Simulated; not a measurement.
# Cr4O6, a composed functional: a self-consistent calculation at fixed positions

Program: an electronic-structure code (development build), plane waves with its own PAW datasets. The cell is disordered. It was generated, and needn't be a real material.

## Input

Lengths are in Å, energies in eV and positions fractional. Keys for the starting density, mixing and convergence are left out.

```yaml
crystal:
  lattice:
    - [5.194776, 0.01898, 1.596417]
    - [-0.955287, 3.306757, 0.20967]
    - [0.297012, -0.217483, 5.503118]
  atoms:
    - { symbol: Cr, position: [0.681423, 0.043115, 0.348514] }
    - { symbol: Cr, position: [0.189106, 0.046651, 0.438789] }
    - { symbol: Cr, position: [0.63812, 0.585917, 0.743556] }
    - { symbol: Cr, position: [0.152039, 0.464715, 0.05657] }
    - { symbol: O, position: [0.530042, 0.506917, 0.207588] }
    - { symbol: O, position: [0.174487, 0.538296, 0.667366] }
    - { symbol: O, position: [0.483638, 0.11053, 0.048534] }
    - { symbol: O, position: [0.868849, 0.173186, 0.754089] }
    - { symbol: O, position: [0.9197, 0.844442, 0.996248] }
    - { symbol: O, position: [0.964955, 0.458948, 0.459694] }
kpoints:
  mp_grid: { grid: [4, 5, 4], shift: [0.0, 0.5, 0.0] }
magnetization:
  spin_polarized: false
scf:
  occupations: { method: fermi_dirac, width: 0.0275 }
  lower_state_search: "off"
hamiltonian:
  pseudopotentials: { kind: paw }
  xc: { exchange: r2scan, correlation: pbe }
basis:
  ecutwfc: 500
```

## Result

- Free energy: -16920.6661 eV per cell, -1692.0666 eV per atom (its zero depends on the PAW datasets)
- Energy extrapolated to zero smearing: -16920.6537 eV per cell
- Valence electrons: 92
- k-points at the start of the run: 42
- Spin: not polarised

Electrons near each atom are the smooth valence density's integral over a sphere (radii in Å: Cr 1.40, O 0.95). The spheres may overlap, only waves up to 11 Å⁻¹ are summed, and the values aren't ionic charges.

| Atom | Electrons |
|---|---|
| Cr 1 | 13.46 |
| Cr 2 | 13.73 |
| Cr 3 | 13.40 |
| Cr 4 | 13.37 |
| O 5 | 5.65 |
| O 6 | 5.63 |
| O 7 | 5.63 |
| O 8 | 5.63 |
| O 9 | 5.58 |
| O 10 | 5.79 |

Long-wave Fourier components of the smooth valence density, as its integral over the cell times exp(-iG·r), in electrons:

| h k l | d, Å | Re | Im |
|---|---|---|---|
| 0 0 1 | 5.152 | -3.04 | -4.40 |
| 1 0 0 | 4.923 | 4.02 | 2.51 |
| 1 0 1 | 4.438 | -8.41 | 1.80 |
| 0 1 0 | 3.327 | -4.34 | -5.55 |
| 1 -1 0 | 3.170 | 1.63 | 7.56 |
| 1 0 -1 | 3.056 | 3.01 | -4.37 |
| 0 1 1 | 2.933 | -17.3 | -9.33 |
| 1 -1 1 | 2.877 | 2.66 | 10.3 |
| 1 0 2 | 2.715 | 6.77 | -18.7 |
| 0 1 -1 | 2.675 | -3.90 | 14.8 |
| 2 0 1 | 2.614 | 6.96 | 4.15 |
| 0 0 2 | 2.576 | 2.67 | 2.34 |
| 1 -1 -1 | 2.551 | 1.17 | -2.46 |
| 1 1 1 | 2.489 | 6.81 | 19.0 |

This state isn't known to be the ground state.
